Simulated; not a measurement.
# Hg12Na2SSe15, PBE: a self-consistent calculation at fixed positions

Program: an electronic-structure code (development build), plane waves with its own PAW datasets. The cell is a crystal's, with a point defect. It was generated, and needn't be a real material.

## Input

Lengths are in Å, energies in eV and positions fractional. Keys for the starting density, mixing and convergence are left out.

```yaml
crystal:
  lattice:
    - [10.370444, 5.823981, 8.120357]
    - [-4.990965, 2.905623, 3.826622]
    - [0.091614, -5.889659, 3.994375]
  atoms:
    - { symbol: Hg, position: [0.216099, 0.597201, 0.216069] }
    - { symbol: Hg, position: [0.679746, 0.512099, 0.228607] }
    - { symbol: Hg, position: [0.116581, 0.415742, 0.561614] }
    - { symbol: Hg, position: [0.615901, 0.418989, 0.547917] }
    - { symbol: Hg, position: [0.261688, 0.236037, 0.382219] }
    - { symbol: Hg, position: [0.774225, 0.227381, 0.417684] }
    - { symbol: Hg, position: [0.262955, 0.458689, 0.765089] }
    - { symbol: Hg, position: [0.780001, 0.470458, 0.772311] }
    - { symbol: Hg, position: [0.389205, 0.581888, 0.439209] }
    - { symbol: Hg, position: [0.870899, 0.587124, 0.416415] }
    - { symbol: Hg, position: [0.222857, 0.767948, 0.575843] }
    - { symbol: Hg, position: [0.718173, 0.744816, 0.565853] }
    - { symbol: Na, position: [0.003852, 0.002759, 0.052616] }
    - { symbol: Na, position: [0.501747, 0.979827, 0.020995] }
    - { symbol: S, position: [0.383965, 0.40209, 0.113336] }
    - { symbol: Se, position: [0.867278, 0.387334, 0.116415] }
    - { symbol: Se, position: [0.07272, 0.762832, 0.386434] }
    - { symbol: Se, position: [0.558686, 0.732969, 0.357685] }
    - { symbol: Se, position: [0.191346, 0.140905, 0.730429] }
    - { symbol: Se, position: [0.69288, 0.119574, 0.770046] }
    - { symbol: Se, position: [0.123917, 0.631054, 0.887928] }
    - { symbol: Se, position: [0.638882, 0.598178, 0.884067] }
    - { symbol: Se, position: [0.433509, 0.251, 0.594437] }
    - { symbol: Se, position: [0.934651, 0.242287, 0.616838] }
    - { symbol: Se, position: [0.328979, 0.888132, 0.235822] }
    - { symbol: Se, position: [0.807329, 0.893332, 0.289889] }
    - { symbol: Se, position: [0.11088, 0.179987, 0.193343] }
    - { symbol: Se, position: [0.624788, 0.239007, 0.244818] }
    - { symbol: Se, position: [0.369732, 0.753305, 0.798008] }
    - { symbol: Se, position: [0.880745, 0.762661, 0.766026] }
kpoints:
  mp_grid: { grid: [2, 3, 3], shift: [0.0, 0.0, 0.0] }
magnetization:
  spin_polarized: false
scf:
  occupations: { method: cold, width: 0.267 }
  lower_state_search: "off"
hamiltonian:
  pseudopotentials: { kind: paw }
  xc: pbe
total_charge: -2
basis:
  ecutwfc: 420
```

## Result

- Free energy: -251632.6506 eV per cell, -8387.7550 eV per atom (its zero depends on the PAW datasets)
- Energy extrapolated to zero smearing: -251632.6753 eV per cell
- Valence electrons: 506
- k-points at the start of the run: 10
- Spin: not polarised

Electrons near each atom are the smooth valence density's integral over a sphere (radii in Å: Hg 1.40, Na 1.40, S 1.32, Se 1.40). The spheres may overlap, only waves up to 11 Å⁻¹ are summed, and the values aren't ionic charges.

| Atom | Electrons |
|---|---|
| Hg 1 | 18.74 |
| Hg 2 | 19.38 |
| Hg 3 | 18.80 |
| Hg 4 | 18.94 |
| Hg 5 | 18.69 |
| Hg 6 | 18.88 |
| Hg 7 | 19.02 |
| Hg 8 | 18.96 |
| Hg 9 | 18.72 |
| Hg 10 | 18.83 |
| Hg 11 | 18.83 |
| Hg 12 | 18.89 |
| Na 13 | 8.58 |
| Na 14 | 8.21 |
| S 15 | 5.16 |
| Se 16 | 15.04 |
| Se 17 | 14.98 |
| Se 18 | 15.13 |
| Se 19 | 15.15 |
| Se 20 | 14.92 |
| Se 21 | 15.10 |
| Se 22 | 15.22 |
| Se 23 | 14.90 |
| Se 24 | 14.88 |
| Se 25 | 15.01 |
| Se 26 | 15.16 |
| Se 27 | 15.06 |
| Se 28 | 15.98 |
| Se 29 | 15.04 |
| Se 30 | 15.07 |

Long-wave Fourier components of the smooth valence density, as its integral over the cell times exp(-iG·r), in electrons:

| h k l | d, Å | Re | Im |
|---|---|---|---|
| 1 0 0 | 14.390 | 3.93 | 8.00 |
| 2 0 0 | 7.195 | -111 | -24.2 |
| 0 0 1 | 7.109 | -99.1 | -9.09 |
| 0 1 0 | 6.915 | -93.9 | 10.3 |
| 1 0 -1 | 6.401 | -0.71 | -8.93 |
| 1 0 1 | 6.347 | 10.8 | 4.15 |
| 1 -1 0 | 6.328 | -6.66 | -7.54 |
| 1 1 0 | 6.142 | 21.3 | -19.0 |
| 2 0 -1 | 5.084 | 33.0 | 5.58 |
| 2 -1 0 | 5.084 | 51.9 | 15.4 |
| 0 1 -1 | 5.077 | 29.7 | 21.8 |
| 2 0 1 | 5.030 | 22.7 | -17.9 |
| 2 1 0 | 4.894 | 17.5 | 14.3 |
| 0 1 1 | 4.845 | 27.5 | -8.91 |

This state isn't known to be the ground state.
